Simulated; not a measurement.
# Rh3Pa, PBE with spin-orbit coupling: a self-consistent calculation at fixed positions

Program: an electronic-structure code (development build), plane waves with its own PAW datasets. The cell is a known structure type with other elements put in, at an estimated volume. It was generated, and needn't be a real material.

## Input

Lengths are in Å, energies in eV and positions fractional. Keys for the starting density, mixing and convergence are left out.

```yaml
crystal:
  lattice:
    - [4.042764, 0.0, 0.0]
    - [0.0, 4.042764, 0.0]
    - [0.0, 0.0, 4.042764]
  atoms:
    - { symbol: Rh, position: [0.0, 0.5, 0.5], spin: 1, spin_axis: [0.0, 0.0, 1.0] }
    - { symbol: Rh, position: [0.5, 0.0, 0.5], spin: 1, spin_axis: [0.0, 0.0, 1.0] }
    - { symbol: Rh, position: [0.5, 0.5, 0.0], spin: 1, spin_axis: [0.0, 0.0, 1.0] }
    - { symbol: Pa, position: [0.0, 0.0, 0.0] }
kpoints:
  mp_grid: { grid: [5, 5, 5], shift: [0.0, 0.0, 0.0] }
magnetization:
  noncollinear: true
  spin_orbit: true
scf:
  occupations: { method: fermi_dirac }
hamiltonian:
  pseudopotentials: { kind: paw_fr }
  xc: pbe
basis:
  ecutwfc: 420
```

## Result

- Free energy: -32944.5206 eV per cell, -8236.1302 eV per atom (its zero depends on the PAW datasets)
- Energy extrapolated to zero smearing: -32944.4603 eV per cell
- Valence electrons: 64
- k-points at the start of the run: 18
- Spin: spinor wavefunctions, with every site's spin moment under 0.01 μB

Electrons near each atom are the smooth valence density's integral over a sphere (radii in Å: Rh 1.40, Pa 1.40). The spheres may overlap, only waves up to 11 Å⁻¹ are summed, and the values aren't ionic charges.

| Atom | Electrons |
|---|---|
| Rh 1 | 16.41 |
| Rh 2 | 16.41 |
| Rh 3 | 16.41 |
| Pa 4 | 9.92 |

Long-wave Fourier components of the smooth valence density, as its integral over the cell times exp(-iG·r), in electrons:

| h k l | d, Å | Re | Im |
|---|---|---|---|
| 0 0 1 | 4.043 | -5.85 | 0.00 |
| 0 1 0 | 4.043 | -5.85 | 0.00 |
| 1 0 0 | 4.043 | -5.85 | 0.00 |
| 0 1 1 | 2.859 | -6.01 | 0.00 |
| 0 1 -1 | 2.859 | -6.01 | 0.00 |
| 1 0 1 | 2.859 | -6.01 | 0.00 |
| 1 0 -1 | 2.859 | -6.01 | 0.00 |
| 1 1 0 | 2.859 | -6.01 | 0.00 |
| 1 -1 0 | 2.859 | -6.01 | 0.00 |
| 1 1 1 | 2.334 | 27.3 | 0.00 |
| 1 1 -1 | 2.334 | 27.3 | 0.00 |
| 1 -1 1 | 2.334 | 27.3 | 0.00 |
| 1 -1 -1 | 2.334 | 27.3 | 0.00 |
| 0 0 2 | 2.021 | 21.9 | 0.00 |

This state isn't known to be the ground state.
